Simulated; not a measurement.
# Tl2Ba3Cl2O5, PBE: a self-consistent calculation at fixed positions

Program: an electronic-structure code (development build), plane waves with its own PAW datasets. The cell is a slab in vacuum. It was generated, and needn't be a real material.

## Input

Lengths are in Å, energies in eV and positions fractional. Keys for the starting density, mixing and convergence are left out.

```yaml
crystal:
  lattice:
    - [12.817478, 0.0, 0.0]
    - [0.935947, 4.44004, 0.0]
    - [0.0, 0.0, 15.081733]
  atoms:
    - { symbol: Tl, position: [0.845733, 0.570728, 0.099819] }
    - { symbol: Tl, position: [0.17028, 0.403488, 0.048519] }
    - { symbol: Ba, position: [0.03632, 0.986835, 0.214436] }
    - { symbol: Ba, position: [0.728401, 0.142908, 0.255444] }
    - { symbol: Ba, position: [0.354222, 0.835077, 0.167995] }
    - { symbol: Cl, position: [0.613044, 0.680736, 0.13337] }
    - { symbol: Cl, position: [0.418732, 0.304782, 0.014739] }
    - { symbol: O, position: [0.013036, 0.469059, 0.084664] }
    - { symbol: O, position: [0.855365, 0.548085, 0.232734] }
    - { symbol: O, position: [0.837097, 0.084269, 0.096964] }
    - { symbol: O, position: [0.216525, 0.404304, 0.191749] }
    - { symbol: O, position: [0.194857, 0.893113, 0.050456] }
kpoints:
  mp_grid: { grid: [2, 4, 1], shift: [0.0, 0.0, 0.0] }
magnetization:
  spin_polarized: false
scf:
  occupations: { method: fermi_dirac }
  lower_state_search: "off"
hamiltonian:
  pseudopotentials: { kind: paw }
  xc: pbe
basis:
  ecutwfc: 420
```

## Result

- Free energy: -45736.2226 eV per cell, -3811.3519 eV per atom (its zero depends on the PAW datasets)
- Energy extrapolated to zero smearing: -45736.2084 eV per cell
- Valence electrons: 100
- k-points at the start of the run: 6
- Spin: not polarised

Electrons near each atom are the smooth valence density's integral over a sphere (radii in Å: Tl 1.40, Ba 1.40, Cl 1.28, O 0.95). The spheres may overlap, only waves up to 11 Å⁻¹ are summed, and the values aren't ionic charges.

| Atom | Electrons |
|---|---|
| Tl 1 | 11.43 |
| Tl 2 | 11.29 |
| Ba 3 | 7.29 |
| Ba 4 | 7.34 |
| Ba 5 | 7.33 |
| Cl 6 | 6.17 |
| Cl 7 | 6.12 |
| O 8 | 5.61 |
| O 9 | 5.60 |
| O 10 | 5.50 |
| O 11 | 5.50 |
| O 12 | 5.48 |

Long-wave Fourier components of the smooth valence density, as its integral over the cell times exp(-iG·r), in electrons:

| h k l | d, Å | Re | Im |
|---|---|---|---|
| 0 0 1 | 15.082 | 59.1 | -63.4 |
| 1 0 0 | 12.542 | 20.0 | -2.07 |
| 1 0 1 | 9.643 | 17.8 | -23.9 |
| 1 0 -1 | 9.643 | 5.07 | 4.66 |
| 0 0 2 | 7.541 | -1.35 | -54.5 |
| 1 0 2 | 6.463 | -2.51 | -27.7 |
| 1 0 -2 | 6.463 | 0.70 | -1.27 |
| 2 0 0 | 6.271 | -16.3 | 5.98 |
| 2 0 1 | 5.790 | -2.58 | 14.8 |
| 2 0 -1 | 5.790 | -12.4 | -8.74 |
| 0 0 3 | 5.027 | -11.2 | -17.9 |
| 2 0 2 | 4.822 | 7.59 | 4.53 |
| 2 0 -2 | 4.822 | -1.89 | -10.2 |
| 1 0 3 | 4.666 | -6.37 | -14.7 |

This state isn't known to be the ground state.
